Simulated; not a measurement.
# NiTeSb, r2SCAN: a self-consistent calculation at fixed positions

Program: an electronic-structure code (development build), plane waves with its own PAW datasets. The system is an isolated atom, molecule or cluster in a periodic box.

## Input

Lengths are in Å, energies in eV and positions fractional. Keys for the starting density, mixing and convergence are left out.

```yaml
crystal:
  lattice:
    - [12.352743, 0.0, 0.0]
    - [0.0, 12.352743, 0.0]
    - [0.0, 0.0, 12.352743]
  atoms:
    - { symbol: Ni, position: [0.5, 0.5, 0.5], spin: 2 }
    - { symbol: Te, position: [0.660730994, 0.407201839, 0.398895708] }
    - { symbol: Sb, position: [0.499983925, 0.314375836, 0.60843181] }
kpoints:
  mp_grid: { grid: [1, 1, 1], shift: [0.0, 0.0, 0.0] }
magnetization:
  spin_polarized: true
scf:
  occupations: { method: fermi_dirac, width: 0.0565 }
hamiltonian:
  pseudopotentials: { kind: paw }
  xc: r2scan
basis:
  ecutwfc: 500
```

## Result

- Free energy: -19334.2945 eV per cell, -6444.7648 eV per atom (its zero depends on the PAW datasets)
- Energy extrapolated to zero smearing: -19334.2943 eV per cell
- Valence electrons: 49
- k-points at the start of the run: 1
- Spin: collinear
- Total spin moment of the cell: about 3.0 μB

Electrons near each atom are the smooth valence density's integral over a sphere (radii in Å: Ni 1.38, Te 1.40, Sb 1.40). The spheres may overlap, only waves up to 11 Å⁻¹ are summed, and the values aren't ionic charges. The spin moments are the program's own, from other spheres that don't overlap.

| Atom | Electrons | Spin moment, μB |
|---|---|---|
| Ni 1 | 17.00 | 1.19 |
| Te 2 | 13.94 | 0.12 |
| Sb 3 | 12.84 | 0.46 |

Long-wave Fourier components of the smooth valence density, as its integral over the cell times exp(-iG·r), in electrons:

| h k l | d, Å | Re | Im |
|---|---|---|---|
| 0 0 1 | 12.353 | -41.2 | -0.17 |
| 0 1 0 | 12.353 | -36.2 | -21.9 |
| 1 0 0 | 12.353 | -40.2 | 13.2 |
| 0 1 1 | 8.735 | 34.6 | 20.6 |
| 0 1 -1 | 8.735 | 28.3 | 12.7 |
| 1 0 1 | 8.735 | 41.8 | -14.2 |
| 1 0 -1 | 8.735 | 26.9 | -6.33 |
| 1 1 0 | 8.735 | 36.2 | 6.59 |
| 1 -1 0 | 8.735 | 22.3 | -27.8 |
| 1 1 1 | 7.132 | -42.6 | -9.20 |
| 1 1 -1 | 7.132 | -20.3 | -0.32 |
| 1 -1 1 | 7.132 | -21.5 | 24.7 |
| 1 -1 -1 | 7.132 | -19.9 | 17.9 |
| 0 0 2 | 6.176 | 23.3 | 0.65 |

This state isn't known to be the ground state.
